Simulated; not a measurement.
# Se, r2SCAN: a self-consistent calculation at fixed positions

Program: an electronic-structure code (development build), plane waves with its own PAW datasets. The system is an isolated atom, molecule or cluster in a periodic box.

## Input

Lengths are in Å, energies in eV and positions fractional. Keys for the starting density, mixing and convergence are left out.

```yaml
crystal:
  lattice:
    - [8.542212, 0.0, 0.0]
    - [0.0, 8.474216, 0.0]
    - [0.0, 0.0, 8.847901]
  atoms:
    - { symbol: Se, position: [0.825106, 0.111689, 0.932015] }
kpoints:
  mp_grid: { grid: [1, 1, 1], shift: [0.0, 0.0, 0.0] }
magnetization:
  spin_polarized: false
scf:
  occupations: { method: fermi_dirac, width: 0.0361 }
  lower_state_search: "off"
hamiltonian:
  pseudopotentials: { kind: paw }
  xc: r2scan
basis:
  ecutwfc: 500
```

## Result

- Free energy: -5474.3814 eV per cell, -5474.3814 eV per atom (its zero depends on the PAW datasets)
- Energy extrapolated to zero smearing: -5474.3125 eV per cell
- Valence electrons: 16
- k-points at the start of the run: 1
- Spin: not polarised

Electrons near each atom are the smooth valence density's integral over a sphere (radii in Å: Se 1.40). The spheres may overlap, only waves up to 11 Å⁻¹ are summed, and the values aren't ionic charges.

| Atom | Electrons |
|---|---|
| Se 1 | 14.47 |

Long-wave Fourier components of the smooth valence density, as its integral over the cell times exp(-iG·r), in electrons:

| h k l | d, Å | Re | Im |
|---|---|---|---|
| 0 0 1 | 8.848 | 13.8 | 6.27 |
| 1 0 0 | 8.542 | 6.86 | 13.4 |
| 0 1 0 | 8.474 | 11.5 | -9.73 |
| 1 0 1 | 6.146 | 0.64 | 14.3 |
| 1 0 -1 | 6.146 | 11.2 | 8.91 |
| 0 1 1 | 6.120 | 13.8 | -3.88 |
| 0 1 -1 | 6.120 | 6.12 | -12.9 |
| 1 1 0 | 6.016 | 13.1 | 5.51 |
| 1 -1 0 | 6.016 | -3.25 | 13.9 |
| 1 1 1 | 4.975 | 9.21 | 9.96 |
| 1 1 -1 | 4.975 | 13.6 | -0.41 |
| 1 -1 1 | 4.975 | -8.29 | 10.7 |
| 1 -1 -1 | 4.975 | 2.66 | 13.3 |
| 0 0 2 | 4.424 | 8.57 | 9.84 |

This state isn't known to be the ground state.
